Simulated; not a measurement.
# Ni, a composed functional: a self-consistent calculation at fixed positions

Program: an electronic-structure code (development build), plane waves with its own PAW datasets. The cell is a known structure type with other elements put in, at an estimated volume. It was generated, and needn't be a real material.

## Input

Lengths are in Å, energies in eV and positions fractional. Keys for the starting density, mixing and convergence are left out.

```yaml
crystal:
  lattice:
    - [-1.402881, 1.402881, 1.402881]
    - [1.402881, -1.402881, 1.402881]
    - [1.402881, 1.402881, -1.402881]
  atoms:
    - { symbol: Ni, position: [0.0, 0.0, 0.0], spin: 2.0 }
kpoints:
  mp_grid: { grid: [9, 9, 9], shift: [0, 0, 0] }
magnetization:
  spin_polarized: true
scf:
  occupations: { method: fermi_dirac }
hamiltonian:
  pseudopotentials: { kind: paw }
  xc: { exchange: pbesol, correlation: pbesol, exx: { coeff: 0.209 } }
basis:
  ecutwfc: 420
```

## Result

- Free energy: -5811.5925 eV per cell, -5811.5925 eV per atom (its zero depends on the PAW datasets)
- Energy extrapolated to zero smearing: -5811.5901 eV per cell
- Valence electrons: 18
- k-points at the start of the run: 35
- Spin: collinear
- Total spin moment of the cell: about 0.9 μB

Electrons near each atom are the smooth valence density's integral over a sphere (radii in Å: Ni 1.38). The spheres may overlap, only waves up to 11 Å⁻¹ are summed, and the values aren't ionic charges. The spin moments are the program's own, from other spheres that don't overlap.

| Atom | Electrons | Spin moment, μB |
|---|---|---|
| Ni 1 | 17.87 | 0.97 |

Long-wave Fourier components of the smooth valence density, as its integral over the cell times exp(-iG·r), in electrons:

| h k l | d, Å | Re | Im |
|---|---|---|---|
| 0 0 1 | 1.984 | 10.4 | 0.00 |
| 0 1 0 | 1.984 | 10.4 | 0.00 |
| 0 1 -1 | 1.984 | 10.3 | 0.00 |
| 1 0 0 | 1.984 | 10.3 | 0.00 |
| 1 0 -1 | 1.984 | 10.4 | 0.00 |
| 1 -1 0 | 1.984 | 10.4 | 0.00 |
| 1 1 -1 | 1.403 | 7.11 | 0.00 |
| 1 -1 1 | 1.403 | 7.11 | 0.00 |
| 1 -1 -1 | 1.403 | 7.26 | 0.00 |
| 0 1 1 | 1.145 | 5.25 | 0.00 |
| 0 1 -2 | 1.145 | 5.15 | 0.00 |
| 0 2 -1 | 1.145 | 5.15 | 0.00 |
| 1 0 1 | 1.145 | 5.15 | 0.00 |
| 1 0 -2 | 1.145 | 5.25 | 0.00 |

This state isn't known to be the ground state.
